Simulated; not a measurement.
# Cu2F4, PBE +U with spin-orbit coupling: a self-consistent calculation at fixed positions

Program: an electronic-structure code (development build), plane waves with its own PAW datasets. The cell is a known structure type with other elements put in, at an estimated volume. It was generated, and needn't be a real material.

## Input

Lengths are in Å, energies in eV and positions fractional. Keys for the starting density, mixing and convergence are left out.

```yaml
crystal:
  lattice:
    - [4.881732, 0.0, 0.0]
    - [0.0, 4.881732, 0.0]
    - [0.0, 0.0, 3.20901471]
  atoms:
    - { symbol: Cu, position: [0.0, 0.0, 0.0] }
    - { symbol: Cu, position: [0.5, 0.5, 0.5] }
    - { symbol: F, position: [0.304, 0.304, 0.0] }
    - { symbol: F, position: [0.696, 0.696, 0.0] }
    - { symbol: F, position: [0.804, 0.196, 0.5] }
    - { symbol: F, position: [0.196, 0.804, 0.5] }
kpoints:
  mp_grid: { grid: [4, 4, 6], shift: [0.0, 0.0, 0.5] }
magnetization:
  noncollinear: true
  spin_orbit: true
scf:
  occupations: { method: fermi_dirac, width: 0.0616 }
hamiltonian:
  pseudopotentials: { kind: paw_fr }
  xc: pbe
  hubbard:
    projectors: all-electron-ortho-atomic
    sites: [{ species: Cu, l: d, u_eff: 7.37 }]
basis:
  ecutwfc: 420
```

## Result

- Free energy: -16478.3367 eV per cell, -2746.3895 eV per atom (its zero depends on the PAW datasets)
- Energy extrapolated to zero smearing: -16478.3103 eV per cell
- Valence electrons: 66
- k-points at the start of the run: 18
- Spin: spinor wavefunctions, with every site's spin moment under 0.01 μB

Electrons near each atom are the smooth valence density's integral over a sphere (radii in Å: Cu 1.40, F 0.96). The spheres may overlap, only waves up to 11 Å⁻¹ are summed, and the values aren't ionic charges.

| Atom | Electrons |
|---|---|
| Cu 1 | 18.35 |
| Cu 2 | 18.35 |
| F 3 | 6.65 |
| F 4 | 6.65 |
| F 5 | 6.65 |
| F 6 | 6.65 |

Eigenvalues of the Hubbard occupation matrices (spin and orbital together):

- Cu 1 3d: 0.74 0.74 0.98 0.98 1.00 1.00 1.00 1.00 1.00 1.00
- Cu 2 3d: 0.74 0.74 0.98 0.98 1.00 1.00 1.00 1.00 1.00 1.00

Long-wave Fourier components of the smooth valence density, as its integral over the cell times exp(-iG·r), in electrons:

| h k l | d, Å | Re | Im |
|---|---|---|---|
| 1 1 0 | 3.452 | 32.9 | 0.00 |
| 1 -1 0 | 3.452 | 32.9 | 0.00 |
| 0 1 1 | 2.682 | 20.7 | 0.00 |
| 0 1 -1 | 2.682 | 20.7 | 0.00 |
| 1 0 1 | 2.682 | 20.7 | 0.00 |
| 1 0 -1 | 2.682 | 20.7 | 0.00 |
| 0 2 0 | 2.441 | 11.3 | 0.00 |
| 2 0 0 | 2.441 | 11.3 | 0.00 |
| 1 1 1 | 2.350 | -16.4 | 0.00 |
| 1 1 -1 | 2.350 | -16.4 | 0.00 |
| 1 -1 1 | 2.350 | 16.4 | 0.00 |
| 1 -1 -1 | 2.350 | 16.4 | 0.00 |
| 1 2 0 | 2.183 | 10.3 | 0.00 |
| 1 -2 0 | 2.183 | -10.3 | 0.00 |

A later search on this cell and these settings reached a state 336 meV per atom lower, so the state above isn't the ground state.
